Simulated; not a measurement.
# Sc4Sb2, a composed functional: a self-consistent calculation at fixed positions

Program: an electronic-structure code (development build), plane waves with its own PAW datasets. The cell is strained, with displaced atoms. It was generated, and needn't be a real material.

## Input

Lengths are in Å, energies in eV and positions fractional. Keys for the starting density, mixing and convergence are left out.

```yaml
crystal:
  lattice:
    - [4.294097, 0.039167, -0.010425]
    - [0.039167, 4.351335, 0.018212]
    - [-0.019345, 0.033795, 7.801509]
  atoms:
    - { symbol: Sc, position: [0.773735, 0.231612, 0.041695] }
    - { symbol: Sc, position: [0.249529, 0.74269, 0.976856] }
    - { symbol: Sc, position: [0.196345, 0.248569, 0.339256] }
    - { symbol: Sc, position: [0.708187, 0.693804, 0.66729] }
    - { symbol: Sb, position: [0.220025, 0.20407, 0.693197] }
    - { symbol: Sb, position: [0.753389, 0.747123, 0.266628] }
kpoints:
  mp_grid: { grid: [3, 3, 1], shift: [0, 0, 0] }
magnetization:
  spin_polarized: false
scf:
  occupations: { method: fermi_dirac, width: 0.0236 }
hamiltonian:
  pseudopotentials: { kind: paw }
  xc: { exchange: pbesol, correlation: pbesol, exx: { coeff: 0.119 } }
basis:
  ecutwfc: 420
```

## Result

The hybrid ran on the mesh above. Its free energy and density were then corrected to a 4×4×3 mesh, by adding the change that a PBEsol run showed between the two meshes.

- Free energy: -21303.5086 eV per cell, -3550.5848 eV per atom (its zero depends on the PAW datasets)
- Valence electrons: 74
- k-points at the start of the run: 5
- Spin: not polarised

Electrons near each atom are the smooth valence density's integral over a sphere (radii in Å: Sc 1.40, Sb 1.40). The spheres may overlap, only waves up to 11 Å⁻¹ are summed, and the values aren't ionic charges.

| Atom | Electrons |
|---|---|
| Sc 1 | 9.60 |
| Sc 2 | 9.51 |
| Sc 3 | 9.47 |
| Sc 4 | 9.38 |
| Sb 5 | 13.28 |
| Sb 6 | 13.34 |

Long-wave Fourier components of the smooth valence density, as the integral over the cell of the density times exp(-iG·r), in electrons:

| h k l | d, Å | Re | Im |
|---|---|---|---|
| 0 0 1 | 7.801 | 3.06 | -1.72 |
| 0 1 0 | 4.351 | 0.87 | -0.02 |
| 1 0 0 | 4.293 | 4.20 | 0.27 |
| 0 0 2 | 3.901 | -11.8 | -6.19 |
| 0 1 1 | 3.814 | 5.21 | 3.60 |
| 0 1 -1 | 3.786 | -3.80 | 2.74 |
| 1 0 -1 | 3.769 | -10.9 | 4.92 |
| 1 0 1 | 3.753 | 10.9 | -0.02 |
| 1 1 0 | 3.084 | -15.7 | -9.98 |
| 1 -1 0 | 3.029 | 17.9 | 2.16 |
| 0 1 2 | 2.917 | -2.19 | -2.11 |
| 1 0 -2 | 2.894 | -8.10 | -4.83 |
| 0 1 -2 | 2.892 | 1.51 | -1.60 |
| 1 0 2 | 2.880 | 6.70 | -1.45 |

This state isn't known to be the ground state.
